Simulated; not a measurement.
# Ir2Si2Nb2, r2SCAN: a self-consistent calculation at fixed positions

Program: an electronic-structure code (development build), plane waves with its own PAW datasets. The cell is a slab in vacuum. It was generated, and needn't be a real material.

## Input

Lengths are in Å, energies in eV and positions fractional. Keys for the starting density, mixing and convergence are left out.

```yaml
crystal:
  lattice:
    - [3.661797, 0.0, 0.0]
    - [-0.108227, -3.455793, 0.0]
    - [0.0, 0.0, 22.90051933]
  atoms:
    - { symbol: Ir, position: [0.387414, 0.720885, 0.37117062], spin: 1.0 }
    - { symbol: Ir, position: [0.903857, 0.294453, 0.42804428], spin: 1.0 }
    - { symbol: Si, position: [0.917016, 0.782921, 0.58973023] }
    - { symbol: Si, position: [0.855143, 0.320987, 0.53752115] }
    - { symbol: Nb, position: [0.392802, 0.769468, 0.5032605], spin: 1.0 }
    - { symbol: Nb, position: [0.339739, 0.278382, 0.62882938], spin: 1.0 }
kpoints:
  mp_grid: { grid: [5, 5, 1], shift: [0.5, 0.5, 0.0] }
magnetization:
  spin_polarized: true
scf:
  occupations: { method: fermi_dirac }
hamiltonian:
  pseudopotentials: { kind: paw }
  xc: r2scan
efield:
  axis: 3
  dipole_correction: true
  amplitude: -0.163
basis:
  ecutwfc: 500
```

## Result

- Free energy: -34297.8539 eV per cell, -5716.3090 eV per atom (its zero depends on the PAW datasets)
- Energy extrapolated to zero smearing: -34297.7656 eV per cell
- Valence electrons: 68
- k-points at the start of the run: 13
- Spin: collinear
- Total spin moment of the cell: about -1.8 μB

Electrons near each atom are the smooth valence density's integral over a sphere (radii in Å: Ir 1.40, Si 1.40, Nb 1.40). The spheres may overlap, only waves up to 11 Å⁻¹ are summed, and the values aren't ionic charges. The spin moments are the program's own, from other spheres that don't overlap.

| Atom | Electrons | Spin moment, μB |
|---|---|---|
| Ir 1 | 15.55 | -1.27 |
| Ir 2 | 15.79 | -0.60 |
| Si 3 | 4.31 | 0.00 |
| Si 4 | 4.41 | 0.00 |
| Nb 5 | 11.37 | 0.02 |
| Nb 6 | 11.31 | 0.15 |

Long-wave Fourier components of the smooth valence density, as its integral over the cell times exp(-iG·r), in electrons:

| h k l | d, Å | Re | Im |
|---|---|---|---|
| 0 0 1 | 22.901 | -55.5 | -6.97 |
| 0 0 2 | 11.450 | 25.9 | 11.3 |
| 0 0 3 | 7.633 | 3.50 | -11.6 |
| 0 0 4 | 5.725 | -18.1 | 8.34 |
| 0 0 5 | 4.580 | 14.7 | -3.49 |
| 0 0 6 | 3.817 | -1.42 | -0.83 |
| 1 0 0 | 3.660 | -7.30 | -10.6 |
| 1 0 1 | 3.614 | 6.17 | 7.04 |
| 1 0 -1 | 3.614 | 2.82 | 7.00 |
| 1 0 2 | 3.486 | -1.71 | 2.53 |
| 1 0 -2 | 3.486 | 4.84 | -0.39 |
| 0 1 0 | 3.456 | -5.97 | 0.51 |
| 0 1 1 | 3.417 | 12.4 | 1.61 |
| 0 1 -1 | 3.417 | -3.25 | -2.17 |

This state isn't known to be the ground state.
